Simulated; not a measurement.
# F6AgSn, a composed functional: a self-consistent calculation at fixed positions

Program: an electronic-structure code (development build), plane waves with its own PAW datasets. The cell is strained, with displaced atoms. It was generated, and needn't be a real material.

## Input

Lengths are in Å, energies in eV and positions fractional. Keys for the starting density, mixing and convergence are left out.

```yaml
crystal:
  lattice:
    - [5.334274, 0.043777, -0.008668]
    - [-2.55363, 4.719781, -0.002781]
    - [0.039245, -2.834305, 4.929853]
  atoms:
    - { symbol: F, position: [0.242668, 0.842827, 0.733907] }
    - { symbol: F, position: [0.761772, 0.170683, 0.261896] }
    - { symbol: F, position: [0.586583, 0.44992, 0.719081] }
    - { symbol: F, position: [0.426144, 0.586864, 0.295505] }
    - { symbol: F, position: [0.878238, 0.123783, 0.73144] }
    - { symbol: F, position: [0.115405, 0.869031, 0.268632] }
    - { symbol: Ag, position: [0.007916, 0.007924, 0.004789] }
    - { symbol: Sn, position: [0.496437, 0.969693, 0.482364] }
kpoints:
  mp_grid: { grid: [4, 5, 4], shift: [0.0, 0.0, 0.5] }
magnetization:
  spin_polarized: false
scf:
  occupations: { method: fermi_dirac }
  lower_state_search: "off"
hamiltonian:
  pseudopotentials: { kind: paw }
  xc: { exchange: { rpw86: 0.37, b88: 0.63 }, correlation: lyp }
basis:
  ecutwfc: 420
```

## Result

- Free energy: -18542.1057 eV per cell, -2317.7632 eV per atom (its zero depends on the PAW datasets)
- Energy extrapolated to zero smearing: -18542.0395 eV per cell
- Valence electrons: 75
- k-points at the start of the run: 40
- Spin: not polarised

Electrons near each atom are the smooth valence density's integral over a sphere (radii in Å: F 0.96, Ag 1.40, Sn 1.40). The spheres may overlap, only waves up to 11 Å⁻¹ are summed, and the values aren't ionic charges.

| Atom | Electrons |
|---|---|
| F 1 | 6.68 |
| F 2 | 6.66 |
| F 3 | 6.64 |
| F 4 | 6.88 |
| F 5 | 6.69 |
| F 6 | 6.68 |
| Ag 7 | 17.83 |
| Sn 8 | 13.08 |

Long-wave Fourier components of the smooth valence density, as its integral over the cell times exp(-iG·r), in electrons:

| h k l | d, Å | Re | Im |
|---|---|---|---|
| 0 0 1 | 4.926 | -0.50 | -1.44 |
| 1 0 0 | 4.551 | 4.07 | -0.35 |
| 0 1 -1 | 4.423 | 2.93 | -1.68 |
| 1 -1 0 | 4.396 | 2.68 | 1.89 |
| 0 1 0 | 4.106 | 28.0 | 2.29 |
| 1 0 -1 | 3.883 | 27.1 | -0.56 |
| 1 -1 1 | 3.871 | 27.2 | -0.36 |
| 1 0 1 | 2.979 | 19.9 | 0.14 |
| 1 -1 -1 | 2.896 | 15.1 | -3.07 |
| 0 1 -2 | 2.825 | 17.9 | -0.01 |
| 1 1 -1 | 2.752 | 8.59 | 0.63 |
| 1 -2 1 | 2.679 | -0.38 | -3.01 |
| 2 -1 0 | 2.665 | 4.37 | -1.90 |
| 0 1 1 | 2.583 | 7.84 | -3.59 |

This state isn't known to be the ground state.
